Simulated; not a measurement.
# K4TiAs2, PBE0: a self-consistent calculation at fixed positions

Program: an electronic-structure code (development build), plane waves with its own PAW datasets. The cell is a known structure type with other elements put in, at an estimated volume. It was generated, and needn't be a real material.

## Input

Lengths are in Å, energies in eV and positions fractional. Keys for the starting density, mixing and convergence are left out.

```yaml
crystal:
  lattice:
    - [5.817856, 0.0, 0.0]
    - [2.908524, 5.039112, 0.0]
    - [2.908797, 1.679704, 9.056445]
  atoms:
    - { symbol: K, position: [0.7912, 0.7912, 0.6264] }
    - { symbol: K, position: [0.2088, 0.2088, 0.3736] }
    - { symbol: K, position: [0.61521, 0.61521, 0.15437] }
    - { symbol: K, position: [0.38479, 0.38479, 0.84563] }
    - { symbol: Ti, position: [0.0, 0.0, 0.0] }
    - { symbol: As, position: [0.91465, 0.91465, 0.25605] }
    - { symbol: As, position: [0.08535, 0.08535, 0.74395] }
kpoints:
  mp_grid: { grid: [3, 3, 1], shift: [0, 0, 0] }
magnetization:
  spin_polarized: false
scf:
  occupations: { method: fermi_dirac, width: 0.0615 }
hamiltonian:
  pseudopotentials: { kind: paw }
  xc: pbe0
basis:
  ecutwfc: 420
```

## Result

The hybrid ran on the mesh above. Its free energy and density were then corrected to a 4×4×2 mesh, by adding the change that a PBE run showed between the two meshes.

- Free energy: -18371.0665 eV per cell, -2624.4381 eV per atom (its zero depends on the PAW datasets)
- Valence electrons: 78
- k-points at the start of the run: 5
- Spin: not polarised

Electrons near each atom are the smooth valence density's integral over a sphere (radii in Å: K 1.40, Ti 1.40, As 1.40). The spheres may overlap, only waves up to 11 Å⁻¹ are summed, and the values aren't ionic charges.

| Atom | Electrons |
|---|---|
| K 1 | 7.83 |
| K 2 | 7.83 |
| K 3 | 7.84 |
| K 4 | 7.84 |
| Ti 5 | 10.78 |
| As 6 | 14.13 |
| As 7 | 14.13 |

Long-wave Fourier components of the smooth valence density, as its integral over the cell times exp(-iG·r), in electrons:

| h k l | d, Å | Re | Im |
|---|---|---|---|
| 0 0 1 | 9.056 | 7.94 | 0.00 |
| 0 1 0 | 4.955 | 25.2 | 0.00 |
| 1 0 0 | 4.954 | 25.2 | 0.00 |
| 1 1 1 | 4.954 | 25.2 | 0.00 |
| 0 1 1 | 4.724 | 11.5 | 0.00 |
| 1 0 1 | 4.724 | 11.5 | 0.00 |
| 1 1 0 | 4.724 | 11.5 | 0.00 |
| 0 0 2 | 4.528 | -21.0 | 0.00 |
| 0 1 -1 | 4.047 | -10.2 | 0.00 |
| 1 0 -1 | 4.047 | -10.2 | 0.00 |
| 1 1 2 | 4.047 | -10.2 | 0.00 |
| 0 1 2 | 3.695 | 9.61 | 0.00 |
| 1 0 2 | 3.695 | 9.61 | 0.00 |
| 1 1 -1 | 3.695 | 9.61 | 0.00 |

This state isn't known to be the ground state.
